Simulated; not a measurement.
# Na5O5Pb, PBE: a self-consistent calculation at fixed positions

Program: an electronic-structure code (development build), plane waves with its own PAW datasets. The cell is a crystal's, with a point defect. It was generated, and needn't be a real material.

## Input

Lengths are in Å, energies in eV and positions fractional. Keys for the starting density, mixing and convergence are left out.

```yaml
crystal:
  lattice:
    - [0.142058, -0.057822, 5.545094]
    - [3.812606, -4.004474, 2.911453]
    - [3.630368, 3.964293, -2.714007]
  atoms:
    - { symbol: Na, position: [0.266635, 0.023314, 0.591939] }
    - { symbol: Na, position: [0.286241, 0.402996, 0.018668] }
    - { symbol: Na, position: [0.701853, 0.98574, 0.405968] }
    - { symbol: Na, position: [0.698114, 0.583971, 0.004031] }
    - { symbol: O, position: [0.000549, 0.283194, 0.275506] }
    - { symbol: O, position: [0.266182, 0.722334, 0.236737] }
    - { symbol: O, position: [0.021301, 0.707942, 0.743527] }
    - { symbol: O, position: [0.738024, 0.276435, 0.733966] }
    - { symbol: O, position: [0.452045, 0.995163, 0.986665] }
    - { symbol: Na, position: [0.274458, 0.519459, 0.508869] }
    - { symbol: Pb, position: [0.015914, 0.016696, 0.990924] }
kpoints:
  mp_grid: { grid: [4, 4, 4], shift: [0.5, 0.5, 0.0] }
magnetization:
  spin_polarized: false
scf:
  occupations: { method: fermi_dirac }
  lower_state_search: "off"
hamiltonian:
  pseudopotentials: { kind: paw }
  xc: pbe
basis:
  ecutwfc: 420
```

## Result

- Free energy: -22174.2210 eV per cell, -2015.8383 eV per atom (its zero depends on the PAW datasets)
- Energy extrapolated to zero smearing: -22174.1002 eV per cell
- Valence electrons: 89
- k-points at the start of the run: 32
- Spin: not polarised

Electrons near each atom are the smooth valence density's integral over a sphere (radii in Å: Na 1.40, O 0.95, Pb 1.40). The spheres may overlap, only waves up to 11 Å⁻¹ are summed, and the values aren't ionic charges.

| Atom | Electrons |
|---|---|
| Na 1 | 8.47 |
| Na 2 | 8.59 |
| Na 3 | 8.39 |
| Na 4 | 8.54 |
| O 5 | 5.59 |
| O 6 | 5.56 |
| O 7 | 5.56 |
| O 8 | 5.62 |
| O 9 | 5.58 |
| Na 10 | 8.56 |
| Pb 11 | 12.33 |

Long-wave Fourier components of the smooth valence density, as its integral over the cell times exp(-iG·r), in electrons:

| h k l | d, Å | Re | Im |
|---|---|---|---|
| 0 1 0 | 5.444 | 6.58 | -1.10 |
| 0 0 1 | 5.391 | 10.1 | 0.41 |
| 1 1 -1 | 4.580 | 3.81 | -12.2 |
| 1 1 0 | 4.556 | 6.67 | 2.62 |
| 1 0 0 | 4.494 | 6.28 | -11.3 |
| 1 0 -1 | 4.335 | 5.10 | 2.69 |
| 0 1 -1 | 3.955 | -3.15 | -1.31 |
| 0 1 1 | 3.718 | -1.91 | 0.80 |
| 1 2 -1 | 3.021 | 1.53 | 5.12 |
| 1 2 0 | 2.958 | -6.10 | -8.75 |
| 1 0 1 | 2.954 | 0.23 | 4.86 |
| 1 1 -2 | 2.937 | -0.54 | 4.62 |
| 1 1 1 | 2.918 | 0.01 | -7.42 |
| 1 -1 0 | 2.907 | 0.55 | 5.74 |

This state isn't known to be the ground state.
